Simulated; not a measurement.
# Mn2Sb2S4Br2, PBE: a self-consistent calculation at fixed positions

Program: an electronic-structure code (development build), plane waves with its own PAW datasets. The cell is strained, with displaced atoms. It was generated, and needn't be a real material.

## Input

Lengths are in Å, energies in eV and positions fractional. Keys for the starting density, mixing and convergence are left out.

```yaml
crystal:
  lattice:
    - [0.002018, 3.94423, 0.030866]
    - [6.568366, -1.968796, 0.00807]
    - [0.137925, -0.076726, -9.668821]
  atoms:
    - { symbol: Mn, position: [0.975018, 0.998346, 0.501158] }
    - { symbol: Sb, position: [0.259268, 0.588292, 0.822163] }
    - { symbol: Sb, position: [0.730677, 0.441101, 0.183318] }
    - { symbol: S, position: [0.905781, 0.839414, 0.746712] }
    - { symbol: S, position: [0.041936, 0.134413, 0.252266] }
    - { symbol: Br, position: [0.366084, 0.744701, 0.424919] }
    - { symbol: Br, position: [0.627916, 0.27471, 0.56823] }
    - { symbol: S, position: [0.322146, 0.724439, 0.049346] }
    - { symbol: S, position: [0.670448, 0.305743, 0.949558] }
    - { symbol: Mn, position: [0.035693, 0.00662, 0.01901] }
kpoints:
  mp_grid: { grid: [5, 3, 2], shift: [0.5, 0.0, 0.0] }
magnetization:
  spin_polarized: false
scf:
  occupations: { method: fermi_dirac }
  lower_state_search: "off"
hamiltonian:
  pseudopotentials: { kind: paw }
  xc: pbe
basis:
  ecutwfc: 420
```

## Result

- Free energy: -29940.5004 eV per cell, -2994.0500 eV per atom (its zero depends on the PAW datasets)
- Energy extrapolated to zero smearing: -29940.2221 eV per cell
- Valence electrons: 98
- k-points at the start of the run: 16
- Spin: not polarised

Electrons near each atom are the smooth valence density's integral over a sphere (radii in Å: Mn 1.40, Sb 1.40, S 1.32, Br 1.40). The spheres may overlap, only waves up to 11 Å⁻¹ are summed, and the values aren't ionic charges.

| Atom | Electrons |
|---|---|
| Mn 1 | 13.97 |
| Sb 2 | 12.97 |
| Sb 3 | 12.85 |
| S 4 | 5.20 |
| S 5 | 5.16 |
| Br 6 | 6.01 |
| Br 7 | 6.00 |
| S 8 | 5.32 |
| S 9 | 5.26 |
| Mn 10 | 13.96 |

Long-wave Fourier components of the smooth valence density, as its integral over the cell times exp(-iG·r), in electrons:

| h k l | d, Å | Re | Im |
|---|---|---|---|
| 0 0 1 | 9.668 | 10.4 | -2.02 |
| 0 1 0 | 6.569 | 6.58 | 2.48 |
| 0 1 1 | 5.461 | -20.6 | -1.00 |
| 0 1 -1 | 5.407 | -0.75 | 2.16 |
| 0 0 2 | 4.834 | 14.5 | -2.44 |
| 0 1 2 | 3.914 | 19.5 | -4.44 |
| 0 1 -2 | 3.874 | 38.1 | 1.14 |
| 1 0 0 | 3.779 | 18.6 | 0.03 |
| 1 -1 0 | 3.776 | 11.2 | -1.90 |
| 1 -1 -1 | 3.539 | 6.47 | -1.38 |
| 1 0 -1 | 3.534 | -10.1 | -3.60 |
| 1 0 1 | 3.505 | 11.3 | -5.75 |
| 1 -1 1 | 3.496 | -13.4 | -6.46 |
| 0 2 0 | 3.284 | 19.6 | -1.24 |

This state isn't known to be the ground state.
